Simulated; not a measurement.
# F6BaPbNb2Ge2Pt2, revPBE: a self-consistent calculation at fixed positions

Program: an electronic-structure code (development build), plane waves with its own PAW datasets. The cell is a stack of two films. It was generated, and needn't be a real material.

## Input

Lengths are in Å, energies in eV and positions fractional. Keys for the starting density, mixing and convergence are left out.

```yaml
crystal:
  lattice:
    - [5.300735, 0.039236, 0.03333]
    - [-0.852412, -5.331031, 0.009349]
    - [0.058289, -0.025615, 9.28864]
  atoms:
    - { symbol: F, position: [0.061841, 0.997383, 0.243931] }
    - { symbol: F, position: [0.653144, 0.404182, 0.240952] }
    - { symbol: F, position: [0.117798, 0.458636, 0.032251] }
    - { symbol: F, position: [0.453822, 0.214328, 0.472607] }
    - { symbol: F, position: [0.537412, 0.876012, 0.174507] }
    - { symbol: F, position: [0.86515, 0.803718, 0.472405] }
    - { symbol: Ba, position: [0.256714, 0.605421, 0.358377] }
    - { symbol: Pb, position: [0.837077, 0.173513, 0.101305] }
    - { symbol: Nb, position: [0.200513, 0.989612, 0.62005] }
    - { symbol: Nb, position: [0.640778, 0.542347, 0.586624] }
    - { symbol: Ge, position: [0.448739, 0.294257, 0.883506] }
    - { symbol: Ge, position: [0.883811, 0.734393, 0.882264] }
    - { symbol: Pt, position: [0.120796, 0.46746, 0.740877] }
    - { symbol: Pt, position: [0.709136, 0.055957, 0.74056] }
kpoints:
  mp_grid: { grid: [4, 4, 2], shift: [0.0, 0.0, 0.5] }
magnetization:
  spin_polarized: false
scf:
  occupations: { method: gaussian, width: 0.034 }
  lower_state_search: "off"
hamiltonian:
  pseudopotentials: { kind: paw }
  xc: revpbe
basis:
  ecutwfc: 420
```

## Result

- Free energy: -65511.8924 eV per cell, -4679.4209 eV per atom (its zero depends on the PAW datasets)
- Energy extrapolated to zero smearing: -65511.8899 eV per cell
- Valence electrons: 156
- k-points at the start of the run: 16
- Spin: not polarised

Electrons near each atom are the smooth valence density's integral over a sphere (radii in Å: F 0.96, Ba 1.40, Pb 1.40, Nb 1.40, Ge 1.40, Pt 1.40). The spheres may overlap, only waves up to 11 Å⁻¹ are summed, and the values aren't ionic charges.

| Atom | Electrons |
|---|---|
| F 1 | 6.71 |
| F 2 | 6.70 |
| F 3 | 6.72 |
| F 4 | 6.72 |
| F 5 | 6.71 |
| F 6 | 6.74 |
| Ba 7 | 7.40 |
| Pb 8 | 12.19 |
| Nb 9 | 11.09 |
| Nb 10 | 11.24 |
| Ge 11 | 12.87 |
| Ge 12 | 12.85 |
| Pt 13 | 17.01 |
| Pt 14 | 17.04 |

Long-wave Fourier components of the smooth valence density, as its integral over the cell times exp(-iG·r), in electrons:

| h k l | d, Å | Re | Im |
|---|---|---|---|
| 0 0 1 | 9.288 | 0.90 | 28.3 |
| 0 1 0 | 5.324 | -1.78 | -10.9 |
| 1 0 0 | 5.228 | 5.33 | 12.4 |
| 0 0 2 | 4.644 | -18.7 | -7.08 |
| 0 1 1 | 4.630 | 0.61 | -16.7 |
| 0 1 -1 | 4.608 | -6.27 | -5.56 |
| 1 0 1 | 4.582 | 8.87 | 11.6 |
| 1 0 -1 | 4.530 | 8.80 | 3.80 |
| 1 -1 0 | 4.083 | 3.77 | -3.48 |
| 1 -1 1 | 3.746 | -7.42 | 14.5 |
| 1 -1 -1 | 3.729 | -11.2 | 14.0 |
| 0 1 2 | 3.510 | -13.0 | -7.99 |
| 1 0 2 | 3.495 | 1.62 | -5.01 |
| 0 1 -2 | 3.490 | -0.72 | 15.9 |

This state isn't known to be the ground state.
